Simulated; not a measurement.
# Ge6ZrCo6, PBE: a self-consistent calculation at fixed positions

Program: an electronic-structure code (development build), plane waves with its own PAW datasets. The cell is strained, with displaced atoms. It was generated, and needn't be a real material.

## Input

Lengths are in Å, energies in eV and positions fractional. Keys for the starting density, mixing and convergence are left out.

```yaml
crystal:
  lattice:
    - [2.493587, 4.517655, -0.08354]
    - [-2.674377, 4.622034, -0.013599]
    - [-0.107903, -0.086525, 7.653588]
  atoms:
    - { symbol: Ge, position: [0.328883, 0.346602, 0.985361] }
    - { symbol: Ge, position: [0.65958, 0.679916, 0.997077] }
    - { symbol: Ge, position: [0.992346, 0.004009, 0.35376] }
    - { symbol: Ge, position: [0.038707, 0.995804, 0.641317] }
    - { symbol: Zr, position: [0.008913, 0.974291, 0.00979] }
    - { symbol: Co, position: [0.500138, 0.504632, 0.239272] }
    - { symbol: Co, position: [0.502322, 0.006161, 0.251912] }
    - { symbol: Co, position: [0.008533, 0.495675, 0.227488] }
    - { symbol: Co, position: [0.998633, 0.505953, 0.752091] }
    - { symbol: Co, position: [0.47044, 0.036946, 0.748543] }
    - { symbol: Co, position: [0.511179, 0.488541, 0.753096] }
    - { symbol: Ge, position: [0.362878, 0.309341, 0.505973] }
    - { symbol: Ge, position: [0.66356, 0.65428, 0.518204] }
kpoints:
  mp_grid: { grid: [4, 4, 3], shift: [0.5, 0.5, 0.5] }
magnetization:
  spin_polarized: false
scf:
  occupations: { method: fermi_dirac }
  lower_state_search: "off"
hamiltonian:
  pseudopotentials: { kind: paw }
  xc: pbe
basis:
  ecutwfc: 420
```

## Result

- Free energy: -60713.2134 eV per cell, -4670.2472 eV per atom (its zero depends on the PAW datasets)
- Energy extrapolated to zero smearing: -60713.0446 eV per cell
- Valence electrons: 198
- k-points at the start of the run: 24
- Spin: not polarised

Electrons near each atom are the smooth valence density's integral over a sphere (radii in Å: Ge 1.40, Zr 1.40, Co 1.39). The spheres may overlap, only waves up to 11 Å⁻¹ are summed, and the values aren't ionic charges.

| Atom | Electrons |
|---|---|
| Ge 1 | 13.50 |
| Ge 2 | 13.41 |
| Ge 3 | 13.17 |
| Ge 4 | 13.17 |
| Zr 5 | 10.02 |
| Co 6 | 16.87 |
| Co 7 | 16.86 |
| Co 8 | 16.89 |
| Co 9 | 17.10 |
| Co 10 | 17.14 |
| Co 11 | 17.08 |
| Ge 12 | 13.27 |
| Ge 13 | 13.18 |

Long-wave Fourier components of the smooth valence density, as its integral over the cell times exp(-iG·r), in electrons:

| h k l | d, Å | Re | Im |
|---|---|---|---|
| 0 0 1 | 7.650 | -1.99 | 2.71 |
| 0 1 0 | 4.575 | -20.7 | -3.34 |
| 1 1 0 | 4.566 | -19.8 | 0.78 |
| 1 0 0 | 4.419 | -23.2 | -4.12 |
| 1 1 -1 | 3.961 | -9.40 | 5.20 |
| 0 1 1 | 3.950 | -7.68 | 0.68 |
| 0 1 -1 | 3.903 | -13.4 | 6.12 |
| 1 0 -1 | 3.886 | -6.23 | 1.51 |
| 1 1 1 | 3.882 | -5.91 | 0.58 |
| 0 0 2 | 3.825 | -38.1 | -6.84 |
| 1 0 1 | 3.769 | 0.40 | -2.52 |
| 1 1 -2 | 2.966 | 12.9 | -1.90 |
| 0 1 2 | 2.954 | 10.4 | 8.45 |
| 1 0 -2 | 2.944 | 6.22 | 4.42 |

This state isn't known to be the ground state.
